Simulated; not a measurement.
# CoBa2O4, a composed functional: a self-consistent calculation at fixed positions

Program: an electronic-structure code (development build), plane waves with its own PAW datasets. The cell is a known structure type with other elements put in, at an estimated volume. It was generated, and needn't be a real material.

## Input

Lengths are in Å, energies in eV and positions fractional. Keys for the starting density, mixing and convergence are left out.

```yaml
crystal:
  lattice:
    - [0.0, 4.0165904, 0.0]
    - [4.0165904, 0.0, 0.0]
    - [2.00829469, 2.00829469, -6.45280236]
  atoms:
    - { symbol: Co, position: [0.0, 0.0, 0.0] }
    - { symbol: Ba, position: [0.355, 0.355, 0.29] }
    - { symbol: Ba, position: [0.645, 0.645, 0.71] }
    - { symbol: O, position: [0.0, 0.5, 0.0] }
    - { symbol: O, position: [0.5, 0.0, 0.0] }
    - { symbol: O, position: [0.155, 0.155, 0.69] }
    - { symbol: O, position: [0.845, 0.845, 0.31] }
kpoints:
  mp_grid: { grid: [5, 5, 3], shift: [0.0, 0.0, 0.0] }
magnetization:
  spin_polarized: false
scf:
  occupations: { method: fermi_dirac }
  lower_state_search: "off"
hamiltonian:
  pseudopotentials: { kind: paw }
  xc: { exchange: rpw86, correlation: pbe }
basis:
  ecutwfc: 420
```

## Result

- Free energy: -19459.9050 eV per cell, -2779.9864 eV per atom (its zero depends on the PAW datasets)
- Energy extrapolated to zero smearing: -19459.7670 eV per cell
- Valence electrons: 61
- k-points at the start of the run: 24
- Spin: not polarised

Electrons near each atom are the smooth valence density's integral over a sphere (radii in Å: Co 1.39, Ba 1.40, O 0.95). The spheres may overlap, only waves up to 11 Å⁻¹ are summed, and the values aren't ionic charges.

| Atom | Electrons |
|---|---|
| Co 1 | 17.00 |
| Ba 2 | 7.44 |
| Ba 3 | 7.44 |
| O 4 | 5.61 |
| O 5 | 5.61 |
| O 6 | 5.59 |
| O 7 | 5.59 |

Long-wave Fourier components of the smooth valence density, as the integral over the cell of the density times exp(-iG·r), in electrons:

| h k l | d, Å | Re | Im |
|---|---|---|---|
| 0 0 1 | 6.453 | 19.0 | 0.00 |
| 0 1 1 | 3.835 | 13.3 | 0.00 |
| 1 0 1 | 3.835 | 13.3 | 0.00 |
| 0 1 0 | 3.835 | 13.3 | 0.00 |
| 1 0 0 | 3.835 | 13.3 | 0.00 |
| 0 0 2 | 3.226 | 8.30 | 0.00 |
| 0 1 2 | 2.936 | 9.56 | 0.00 |
| 1 0 2 | 2.936 | 9.56 | 0.00 |
| 0 1 -1 | 2.936 | 9.56 | 0.00 |
| 1 0 -1 | 2.936 | 9.56 | 0.00 |
| 1 1 1 | 2.840 | 18.3 | 0.00 |
| 1 -1 0 | 2.840 | 18.3 | 0.00 |
| 1 1 2 | 2.599 | -0.95 | 0.00 |
| 1 -1 1 | 2.599 | -0.95 | 0.00 |

This state isn't known to be the ground state. Spin polarisation was switched off, and a magnetic state may lie much lower.
